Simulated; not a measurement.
# Zn2Fe4O8, a composed functional: a self-consistent calculation at fixed positions

Program: an electronic-structure code (development build), plane waves with its own PAW datasets. The cell matches entry 1010130 of the Crystallography Open Database, at 1.017 times its volume per atom.

## Input

Lengths are in Å, energies in eV and positions fractional. Keys for the starting density, mixing and convergence are left out.

```yaml
crystal:
  lattice:
    - [0.0, 4.19900951, 4.19900951]
    - [4.19900951, 0.0, 4.19900951]
    - [4.19900951, 4.19900951, 0.0]
  atoms:
    - { symbol: Zn, position: [0.0, 0.0, 0.0] }
    - { symbol: Zn, position: [0.25, 0.25, 0.25] }
    - { symbol: Fe, position: [0.625, 0.625, 0.625] }
    - { symbol: Fe, position: [0.125, 0.625, 0.625] }
    - { symbol: Fe, position: [0.625, 0.625, 0.125] }
    - { symbol: Fe, position: [0.625, 0.125, 0.625] }
    - { symbol: O, position: [0.375, 0.375, 0.375] }
    - { symbol: O, position: [0.375, 0.875, 0.875] }
    - { symbol: O, position: [0.375, 0.375, 0.875] }
    - { symbol: O, position: [0.875, 0.375, 0.875] }
    - { symbol: O, position: [0.875, 0.375, 0.375] }
    - { symbol: O, position: [0.875, 0.875, 0.875] }
    - { symbol: O, position: [0.375, 0.875, 0.375] }
    - { symbol: O, position: [0.875, 0.875, 0.375] }
kpoints:
  mp_grid: { grid: [4, 4, 4], shift: [0.0, 0.0, 0.0] }
magnetization:
  spin_polarized: true
scf:
  occupations: { method: fermi_dirac }
hamiltonian:
  pseudopotentials: { kind: paw }
  xc:
    exchange: { pbe: { weight: 1.0, kappa: 0.978, mu: 0.225 } }
    correlation: lyp
basis:
  ecutwfc: 420
```

## Result

- Free energy: -29136.6488 eV per cell, -2081.1892 eV per atom (its zero depends on the PAW datasets)
- Energy extrapolated to zero smearing: -29136.5363 eV per cell
- Valence electrons: 136
- k-points at the start of the run: 36 (the crystal's symmetry wasn't imposed)
- Spin: collinear
- Total spin moment of the cell: about 0.0 μB

Electrons near each atom are the smooth valence density's integral over a sphere (radii in Å: Zn 1.40, Fe 1.40, O 0.95). The spheres may overlap, only waves up to 11 Å⁻¹ are summed, and the values aren't ionic charges. The spin moments are the program's own, from other spheres that don't overlap.

| Atom | Electrons | Spin moment, μB |
|---|---|---|
| Zn 1 | 12.88 | 0.00 |
| Zn 2 | 12.88 | 0.00 |
| Fe 3 | 15.48 | -3.57 |
| Fe 4 | 15.48 | -3.57 |
| Fe 5 | 15.48 | 3.57 |
| Fe 6 | 15.48 | 3.57 |
| O 7 | 5.71 | 0.10 |
| O 8 | 5.71 | 0.10 |
| O 9 | 5.71 | -0.10 |
| O 10 | 5.71 | -0.10 |
| O 11 | 5.71 | 0.10 |
| O 12 | 5.71 | 0.10 |
| O 13 | 5.71 | -0.10 |
| O 14 | 5.71 | -0.10 |

Long-wave Fourier components of the smooth valence density, as its integral over the cell times exp(-iG·r), in electrons:

| h k l | d, Å | Re | Im |
|---|---|---|---|
| 0 0 1 | 4.849 | -9.08 | 9.08 |
| 0 1 0 | 4.849 | -9.08 | 9.08 |
| 1 0 0 | 4.849 | -9.08 | 9.08 |
| 1 1 1 | 4.849 | -9.08 | -9.08 |
| 0 1 -1 | 2.969 | 16.6 | 0.00 |
| 1 0 -1 | 2.969 | 16.6 | 0.00 |
| 1 1 2 | 2.969 | 16.6 | 0.00 |
| 1 2 1 | 2.969 | 16.6 | 0.00 |
| 1 -1 0 | 2.969 | 16.6 | 0.00 |
| 2 1 1 | 2.969 | 16.6 | 0.00 |
| 0 1 2 | 2.532 | 22.0 | 22.0 |
| 0 2 1 | 2.532 | 22.0 | 22.0 |
| 1 0 2 | 2.532 | 22.0 | 22.0 |
| 1 1 -1 | 2.532 | 22.0 | -22.0 |

This state isn't known to be the ground state.
